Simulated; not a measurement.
# K2NiN2, RPBE: a self-consistent calculation at fixed positions

Program: an electronic-structure code (development build), plane waves with its own PAW datasets. The cell is a known structure type with other elements put in, at an estimated volume. It was generated, and needn't be a real material.

## Input

Lengths are in Å, energies in eV and positions fractional. Keys for the starting density, mixing and convergence are left out.

```yaml
crystal:
  lattice:
    - [0.0, 3.921974, 0.0]
    - [3.921974, 0.0, 0.0]
    - [1.960987, 1.960987, -6.369139]
  atoms:
    - { symbol: K, position: [0.6574, 0.6574, 0.6852] }
    - { symbol: K, position: [0.3426, 0.3426, 0.3148] }
    - { symbol: Ni, position: [0.0, 0.0, 0.0] }
    - { symbol: "N", position: [0.8686, 0.8686, 0.2628] }
    - { symbol: "N", position: [0.1314, 0.1314, 0.7372] }
kpoints:
  mp_grid: { grid: [5, 5, 3], shift: [0.0, 0.0, 0.5] }
magnetization:
  spin_polarized: false
scf:
  occupations: { method: fermi_dirac }
  lower_state_search: "off"
hamiltonian:
  pseudopotentials: { kind: paw }
  xc: rpbe
basis:
  ecutwfc: 420
```

## Result

- Free energy: -9697.7096 eV per cell, -1939.5419 eV per atom (its zero depends on the PAW datasets)
- Energy extrapolated to zero smearing: -9697.6991 eV per cell
- Valence electrons: 46
- k-points at the start of the run: 24
- Spin: not polarised

Electrons near each atom are the smooth valence density's integral over a sphere (radii in Å: K 1.40, Ni 1.38, N 1.02). The spheres may overlap, only waves up to 11 Å⁻¹ are summed, and the values aren't ionic charges.

| Atom | Electrons |
|---|---|
| K 1 | 7.91 |
| K 2 | 7.91 |
| Ni 3 | 18.78 |
| N 4 | 4.77 |
| N 5 | 4.77 |

Long-wave Fourier components of the smooth valence density, as its integral over the cell times exp(-iG·r), in electrons:

| h k l | d, Å | Re | Im |
|---|---|---|---|
| 0 0 1 | 6.369 | 9.97 | 0.00 |
| 0 1 0 | 3.748 | 13.6 | 0.00 |
| 0 1 1 | 3.748 | 13.6 | 0.00 |
| 1 0 0 | 3.748 | 13.6 | 0.00 |
| 1 0 1 | 3.748 | 13.6 | 0.00 |
| 0 0 2 | 3.185 | -0.45 | 0.00 |
| 0 1 2 | 2.881 | 17.6 | 0.00 |
| 0 1 -1 | 2.881 | 17.6 | 0.00 |
| 1 0 2 | 2.881 | 17.6 | 0.00 |
| 1 0 -1 | 2.881 | 17.6 | 0.00 |
| 1 1 1 | 2.773 | 28.7 | 0.00 |
| 1 -1 0 | 2.773 | 28.7 | 0.00 |
| 1 1 0 | 2.543 | 8.30 | 0.00 |
| 1 1 2 | 2.543 | 8.30 | 0.00 |

This state isn't known to be the ground state.
